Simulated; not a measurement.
# MgPt3O, r2SCAN: a self-consistent calculation at fixed positions

Program: an electronic-structure code (development build), plane waves with its own PAW datasets. The cell is a crystal's, with a point defect. It was generated, and needn't be a real material.

## Input

Lengths are in Å, energies in eV and positions fractional. Keys for the starting density, mixing and convergence are left out.

```yaml
crystal:
  lattice:
    - [3.858317, -0.005117, 0.044297]
    - [-0.005117, 3.993665, 0.086609]
    - [0.042471, 0.083037, 3.949071]
  atoms:
    - { symbol: Mg, position: [0.012165, 0.005053, 0.996169] }
    - { symbol: Pt, position: [0.491395, 0.50349, 0.004651] }
    - { symbol: Pt, position: [0.00133, 0.5019, 0.498439] }
    - { symbol: Pt, position: [0.508751, 0.003805, 0.499281] }
    - { symbol: O, position: [0.4954, 0.977249, 0.94509] }
kpoints:
  mp_grid: { grid: [5, 5, 5], shift: [0.0, 0.5, 0.0] }
magnetization:
  spin_polarized: false
scf:
  occupations: { method: cold, width: 0.0161 }
  lower_state_search: "off"
hamiltonian:
  pseudopotentials: { kind: paw }
  xc: r2scan
basis:
  ecutwfc: 500
```

## Result

- Free energy: -40102.4261 eV per cell, -8020.4852 eV per atom (its zero depends on the PAW datasets)
- Energy extrapolated to zero smearing: -40102.4261 eV per cell
- Valence electrons: 70
- k-points at the start of the run: 63
- Spin: not polarised

Electrons near each atom are the smooth valence density's integral over a sphere (radii in Å: Mg 1.40, Pt 1.40, O 0.95). The spheres may overlap, only waves up to 11 Å⁻¹ are summed, and the values aren't ionic charges.

| Atom | Electrons |
|---|---|
| Mg 1 | 9.93 |
| Pt 2 | 17.54 |
| Pt 3 | 17.21 |
| Pt 4 | 17.77 |
| O 5 | 6.15 |

Long-wave Fourier components of the smooth valence density, as its integral over the cell times exp(-iG·r), in electrons:

| h k l | d, Å | Re | Im |
|---|---|---|---|
| 0 1 0 | 3.991 | -0.69 | 0.57 |
| 0 0 1 | 3.946 | -0.84 | 1.26 |
| 1 0 0 | 3.858 | -9.89 | -0.86 |
| 0 1 1 | 2.868 | 0.24 | 2.67 |
| 1 0 1 | 2.790 | -7.07 | -2.67 |
| 1 -1 0 | 2.778 | -7.27 | 1.19 |
| 1 1 0 | 2.769 | -7.19 | -0.14 |
| 0 1 -1 | 2.748 | 0.74 | -1.22 |
| 1 0 -1 | 2.728 | -6.94 | -0.67 |
| 1 1 1 | 2.317 | 27.3 | -3.00 |
| 1 -1 -1 | 2.286 | 26.7 | 1.67 |
| 1 -1 1 | 2.257 | 26.0 | -0.69 |
| 1 1 -1 | 2.219 | 25.3 | -0.61 |
| 0 2 0 | 1.996 | 27.9 | -0.26 |

This state isn't known to be the ground state.
